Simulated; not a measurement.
# Li4Se2, PBE with spin-orbit coupling: a self-consistent calculation at fixed positions

Program: an electronic-structure code (development build), plane waves with its own PAW datasets. The cell is a known structure type with other elements put in, then strained and with its atoms displaced. It was generated, and needn't be a real material.

## Input

Lengths are in Å, energies in eV and positions fractional. Keys for the starting density, mixing and convergence are left out.

```yaml
crystal:
  lattice:
    - [4.07478, -0.001614, 0.002995]
    - [-2.038788, 3.532875, 0.000272]
    - [0.00486, 0.003315, 6.618324]
  atoms:
    - { symbol: Li, position: [0.290276, 0.624707, 0.996922] }
    - { symbol: Li, position: [0.655984, 0.341322, 0.519808] }
    - { symbol: Li, position: [0.991041, 0.983148, 0.158921] }
    - { symbol: Li, position: [0.987015, 0.99002, 0.66564] }
    - { symbol: Se, position: [0.361039, 0.707334, 0.393012] }
    - { symbol: Se, position: [0.642121, 0.317529, 0.902695] }
kpoints:
  mp_grid: { grid: [5, 5, 3], shift: [0.0, 0.0, 0.0] }
magnetization:
  noncollinear: true
  spin_orbit: true
scf:
  occupations: { method: fermi_dirac }
hamiltonian:
  pseudopotentials: { kind: paw_fr }
  xc: pbe
basis:
  ecutwfc: 420
```

## Result

- Free energy: -11763.9901 eV per cell, -1960.6650 eV per atom (its zero depends on the PAW datasets)
- Energy extrapolated to zero smearing: -11763.9901 eV per cell
- Valence electrons: 44
- k-points at the start of the run: 38
- Spin: spinor wavefunctions, with every site's spin moment under 0.01 μB

Electrons near each atom are the smooth valence density's integral over a sphere (radii in Å: Li 1.40, Se 1.40). The spheres may overlap, only waves up to 11 Å⁻¹ are summed, and the values aren't ionic charges.

| Atom | Electrons |
|---|---|
| Li 1 | 3.08 |
| Li 2 | 3.04 |
| Li 3 | 2.58 |
| Li 4 | 2.56 |
| Se 5 | 15.11 |
| Se 6 | 15.14 |

Long-wave Fourier components of the smooth valence density, as its integral over the cell times exp(-iG·r), in electrons:

| h k l | d, Å | Re | Im |
|---|---|---|---|
| 0 0 1 | 6.618 | 0.63 | -0.31 |
| 0 1 0 | 3.532 | -6.76 | 0.71 |
| 1 -1 0 | 3.531 | -10.2 | -1.03 |
| 1 0 0 | 3.528 | -13.0 | 0.16 |
| 0 0 2 | 3.309 | 8.71 | 18.5 |
| 0 1 1 | 3.117 | 11.1 | -14.8 |
| 1 -1 1 | 3.116 | 12.3 | -11.1 |
| 1 0 1 | 3.116 | -10.0 | 10.8 |
| 0 1 -1 | 3.115 | -14.6 | -12.9 |
| 1 -1 -1 | 3.114 | -10.9 | -13.1 |
| 1 0 -1 | 3.111 | 11.1 | 10.1 |
| 0 1 2 | 2.416 | -6.24 | -9.83 |
| 1 0 2 | 2.416 | -5.35 | -13.4 |
| 1 -1 2 | 2.415 | -5.67 | -12.9 |

This state isn't known to be the ground state.
